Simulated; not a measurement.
# HfNi2Sn, r2SCAN: a self-consistent calculation at fixed positions

Program: an electronic-structure code (development build), plane waves with its own PAW datasets. The cell is strained, with displaced atoms. It was generated, and needn't be a real material.

## Input

Lengths are in Å, energies in eV and positions fractional. Keys for the starting density, mixing and convergence are left out.

```yaml
crystal:
  lattice:
    - [0.076016, 3.178415, 3.16952]
    - [3.212927, 0.028968, 3.216569]
    - [3.187132, 3.19967, 0.054762]
  atoms:
    - { symbol: Hf, position: [0.43478, 0.520938, 0.523768] }
    - { symbol: Ni, position: [0.212289, 0.276729, 0.24305] }
    - { symbol: Ni, position: [0.784028, 0.690166, 0.734746] }
    - { symbol: Sn, position: [0.967814, 0.051476, 0.973723] }
kpoints:
  mp_grid: { grid: [5, 5, 5], shift: [0.0, 0.0, 0.0] }
magnetization:
  spin_polarized: false
scf:
  occupations: { method: tetrahedron }
  lower_state_search: "off"
hamiltonian:
  pseudopotentials: { kind: paw }
  xc: r2scan
basis:
  ecutwfc: 500
```

## Result

- Free energy: -33463.4898 eV per cell, -8365.8724 eV per atom (its zero depends on the PAW datasets)
- Valence electrons: 76
- k-points at the start of the run: 63
- Spin: not polarised

Electrons near each atom are the smooth valence density's integral over a sphere (radii in Å: Hf 1.40, Ni 1.38, Sn 1.40). The spheres may overlap, only waves up to 11 Å⁻¹ are summed, and the values aren't ionic charges.

| Atom | Electrons |
|---|---|
| Hf 1 | 24.05 |
| Ni 2 | 17.78 |
| Ni 3 | 17.95 |
| Sn 4 | 12.49 |

Long-wave Fourier components of the smooth valence density, as the integral over the cell of the density times exp(-iG·r), in electrons:

| h k l | d, Å | Re | Im |
|---|---|---|---|
| 1 1 1 | 3.719 | -7.74 | -1.70 |
| 0 1 0 | 3.674 | -18.3 | -1.30 |
| 0 0 1 | 3.634 | -10.6 | 4.41 |
| 1 0 0 | 3.602 | -1.86 | -5.76 |
| 1 0 1 | 3.174 | -2.06 | 5.52 |
| 1 1 0 | 3.164 | -2.10 | 0.69 |
| 0 1 1 | 3.160 | -0.71 | -11.0 |
| 1 2 1 | 2.273 | 40.7 | 4.54 |
| 1 1 2 | 2.258 | 41.9 | 6.78 |
| 2 1 1 | 2.243 | 39.8 | 12.9 |
| 0 1 -1 | 2.239 | 41.2 | -1.79 |
| 1 -1 0 | 2.222 | 36.7 | 8.07 |
| 1 0 -1 | 2.201 | 39.1 | 6.01 |
| 1 2 2 | 1.933 | -13.6 | -1.40 |

This state isn't known to be the ground state. Spin polarisation was switched off, and a magnetic state may lie much lower.
